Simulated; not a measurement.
# SmSi2Os2, r2SCAN +U: a self-consistent calculation at fixed positions

Program: an electronic-structure code (development build), plane waves with its own PAW datasets. The cell is a known structure type with other elements put in, at an estimated volume. It was generated, and needn't be a real material.

## Input

Lengths are in Å, energies in eV and positions fractional. Keys for the starting density, mixing and convergence are left out.

```yaml
crystal:
  lattice:
    - [0.0, 4.149124, 0.0]
    - [4.149124, 0.0, 0.0]
    - [2.074562, 2.074562, -4.804717]
  symmetry: { detect: false, time_reversal: true }
  atoms:
    - { symbol: Sm, position: [0.0, 0.0, 0.0] }
    - { symbol: Si, position: [0.375, 0.375, 0.25] }
    - { symbol: Si, position: [0.625, 0.625, 0.75] }
    - { symbol: Os, position: [0.75, 0.25, 0.5] }
    - { symbol: Os, position: [0.25, 0.75, 0.5] }
kpoints:
  mp_grid: { grid: [5, 5, 4], shift: [0.0, 0.0, 0.0] }
magnetization:
  spin_polarized: false
scf:
  occupations: { method: tetrahedron }
hamiltonian:
  pseudopotentials: { kind: paw }
  xc: r2scan
  hubbard:
    projectors: atomic
    sites:
      - { species: Os, l: d, u: 2.74, j: 0.84 }
      - { species: Sm, l: f, u: 3.58, j: 0.45 }
basis:
  ecutwfc: 500
```

## Result

- Free energy: -32327.1444 eV per cell, -6465.4289 eV per atom (its zero depends on the PAW datasets)
- Valence electrons: 56
- k-points at the start of the run: 51
- Spin: not polarised

Electrons near each atom are the smooth valence density's integral over a sphere (radii in Å: Sm 1.40, Si 1.40, Os 1.40). The spheres may overlap, only waves up to 11 Å⁻¹ are summed, and the values aren't ionic charges.

| Atom | Electrons |
|---|---|
| Sm 1 | 13.80 |
| Si 2 | 4.14 |
| Si 3 | 4.14 |
| Os 4 | 15.23 |
| Os 5 | 15.23 |

Eigenvalues of the Hubbard occupation matrices (for one spin):

- Sm 1 4f: 0.01 0.01 0.01 0.01 0.92 0.93 0.95
- Os 4 5d: 0.76 0.84 0.84 0.85 0.88
- Os 5 5d: 0.76 0.84 0.84 0.85 0.88

Long-wave Fourier components of the smooth valence density, as its integral over the cell times exp(-iG·r), in electrons:

| h k l | d, Å | Re | Im |
|---|---|---|---|
| 0 0 1 | 4.805 | -13.4 | 0.00 |
| 0 1 0 | 3.809 | 8.05 | 0.00 |
| 0 1 1 | 3.809 | 8.06 | 0.00 |
| 1 0 0 | 3.809 | 8.05 | 0.00 |
| 1 0 1 | 3.809 | 8.05 | 0.00 |
| 1 1 1 | 2.934 | -7.32 | 0.00 |
| 1 -1 0 | 2.934 | -7.32 | 0.00 |
| 0 1 2 | 2.535 | 8.11 | 0.00 |
| 0 1 -1 | 2.535 | 8.11 | 0.00 |
| 1 0 2 | 2.535 | 8.12 | 0.00 |
| 1 0 -1 | 2.535 | 8.11 | 0.00 |
| 1 1 0 | 2.504 | 21.9 | 0.00 |
| 1 1 2 | 2.504 | 21.9 | 0.00 |
| 1 -1 1 | 2.504 | 21.9 | 0.00 |

This state isn't known to be the ground state.
